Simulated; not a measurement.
# Rb2Zn2Ge2, PBE: a self-consistent calculation at fixed positions

Program: an electronic-structure code (development build), plane waves with its own PAW datasets. The cell is a known structure type with other elements put in, then strained and with its atoms displaced. It was generated, and needn't be a real material.

## Input

Lengths are in Å, energies in eV and positions fractional. Keys for the starting density, mixing and convergence are left out.

```yaml
crystal:
  lattice:
    - [4.591324, -0.020324, -0.003461]
    - [-2.313263, 4.003495, -0.046018]
    - [-0.008004, -0.127514, 10.669553]
  atoms:
    - { symbol: Rb, position: [0.991944, 0.981801, 0.003998] }
    - { symbol: Rb, position: [0.994261, 0.007141, 0.503031] }
    - { symbol: Zn, position: [0.316866, 0.66441, 0.743777] }
    - { symbol: Zn, position: [0.669265, 0.335943, 0.251022] }
    - { symbol: Ge, position: [0.323788, 0.658172, 0.248188] }
    - { symbol: Ge, position: [0.683996, 0.356794, 0.7484] }
kpoints:
  mp_grid: { grid: [5, 5, 2], shift: [0.0, 0.0, 0.0] }
magnetization:
  spin_polarized: false
scf:
  occupations: { method: fermi_dirac }
  lower_state_search: "off"
hamiltonian:
  pseudopotentials: { kind: paw }
  xc: pbe
basis:
  ecutwfc: 420
```

## Result

- Free energy: -21762.5020 eV per cell, -3627.0837 eV per atom (its zero depends on the PAW datasets)
- Energy extrapolated to zero smearing: -21762.4130 eV per cell
- Valence electrons: 70
- k-points at the start of the run: 26
- Spin: not polarised

Electrons near each atom are the smooth valence density's integral over a sphere (radii in Å: Rb 1.40, Zn 1.40, Ge 1.40). The spheres may overlap, only waves up to 11 Å⁻¹ are summed, and the values aren't ionic charges.

| Atom | Electrons |
|---|---|
| Rb 1 | 7.49 |
| Rb 2 | 7.49 |
| Zn 3 | 11.09 |
| Zn 4 | 11.09 |
| Ge 5 | 12.72 |
| Ge 6 | 12.72 |

Long-wave Fourier components of the smooth valence density, as its integral over the cell times exp(-iG·r), in electrons:

| h k l | d, Å | Re | Im |
|---|---|---|---|
| 0 0 1 | 10.667 | -0.51 | -0.06 |
| 0 0 2 | 5.334 | -32.2 | -1.81 |
| 1 -1 0 | 3.995 | -10.0 | -0.61 |
| 0 1 0 | 3.992 | -11.7 | 1.01 |
| 1 0 0 | 3.965 | -6.87 | 0.34 |
| 0 1 -1 | 3.769 | -1.36 | 1.61 |
| 1 -1 1 | 3.755 | 3.41 | -1.11 |
| 1 0 -1 | 3.733 | 3.05 | -1.03 |
| 1 -1 -1 | 3.729 | -2.92 | -0.50 |
| 0 1 1 | 3.710 | 1.70 | -0.08 |
| 1 0 1 | 3.700 | -2.71 | 1.32 |
| 0 0 3 | 3.556 | 1.20 | -0.03 |
| 0 1 -2 | 3.233 | 29.0 | -0.37 |
| 1 -1 2 | 3.214 | 28.8 | 0.89 |

This state isn't known to be the ground state.
